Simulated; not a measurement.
# CrF6K2Na, r2SCAN: a self-consistent calculation at fixed positions

Program: an electronic-structure code (development build), plane waves with its own PAW datasets. The cell is strained, with displaced atoms. It was generated, and needn't be a real material.

## Input

Lengths are in Å, energies in eV and positions fractional. Keys for the starting density, mixing and convergence are left out.

```yaml
crystal:
  lattice:
    - [0.033338, 4.190192, 4.159633]
    - [4.225092, 0.053815, 4.139156]
    - [4.216844, 4.161466, 0.062064]
  atoms:
    - { symbol: Cr, position: [0.044662, 0.989936, 0.011074] }
    - { symbol: F, position: [0.752241, 0.216934, 0.240856] }
    - { symbol: F, position: [0.223565, 0.785519, 0.229833] }
    - { symbol: F, position: [0.235068, 0.778469, 0.73804] }
    - { symbol: F, position: [0.774736, 0.23474, 0.743295] }
    - { symbol: F, position: [0.243002, 0.242845, 0.758567] }
    - { symbol: F, position: [0.805241, 0.786098, 0.217038] }
    - { symbol: K, position: [0.231206, 0.261155, 0.262965] }
    - { symbol: K, position: [0.767861, 0.71392, 0.754643] }
    - { symbol: Na, position: [0.470009, 0.541602, 0.494489] }
kpoints:
  mp_grid: { grid: [4, 4, 4], shift: [0.0, 0.5, 0.0] }
magnetization:
  spin_polarized: false
scf:
  occupations: { method: methfessel_paxton, width: 0.0803 }
  lower_state_search: "off"
hamiltonian:
  pseudopotentials: { kind: paw }
  xc: r2scan
basis:
  ecutwfc: 500
```

## Result

- Free energy: -12824.2770 eV per cell, -1282.4277 eV per atom (its zero depends on the PAW datasets)
- Energy extrapolated to zero smearing: -12824.2721 eV per cell
- Valence electrons: 83
- k-points at the start of the run: 32
- Spin: not polarised

Electrons near each atom are the smooth valence density's integral over a sphere (radii in Å: Cr 1.40, F 0.96, K 1.40, Na 1.40). The spheres may overlap, only waves up to 11 Å⁻¹ are summed, and the values aren't ionic charges.

| Atom | Electrons |
|---|---|
| Cr 1 | 14.88 |
| F 2 | 6.74 |
| F 3 | 6.86 |
| F 4 | 6.74 |
| F 5 | 6.71 |
| F 6 | 6.77 |
| F 7 | 6.77 |
| K 8 | 7.82 |
| K 9 | 7.81 |
| Na 10 | 8.63 |

Long-wave Fourier components of the smooth valence density, as its integral over the cell times exp(-iG·r), in electrons:

| h k l | d, Å | Re | Im |
|---|---|---|---|
| 1 1 1 | 4.857 | 8.91 | -2.95 |
| 1 0 0 | 4.806 | 10.2 | -4.78 |
| 0 1 0 | 4.774 | 8.23 | 2.14 |
| 0 0 1 | 4.761 | 5.39 | -0.69 |
| 0 1 1 | 4.204 | 18.2 | -2.95 |
| 1 0 1 | 4.148 | 17.6 | -2.14 |
| 1 1 0 | 4.118 | 18.8 | -1.08 |
| 1 1 2 | 2.962 | 14.5 | -7.80 |
| 1 2 1 | 2.956 | 15.5 | -2.16 |
| 2 1 1 | 2.952 | 14.7 | 0.91 |
| 1 -1 0 | 2.944 | 13.9 | -2.58 |
| 1 0 -1 | 2.927 | 14.9 | 1.47 |
| 0 1 -1 | 2.894 | 14.6 | 3.34 |
| 1 2 2 | 2.543 | -1.81 | -1.90 |

This state isn't known to be the ground state.
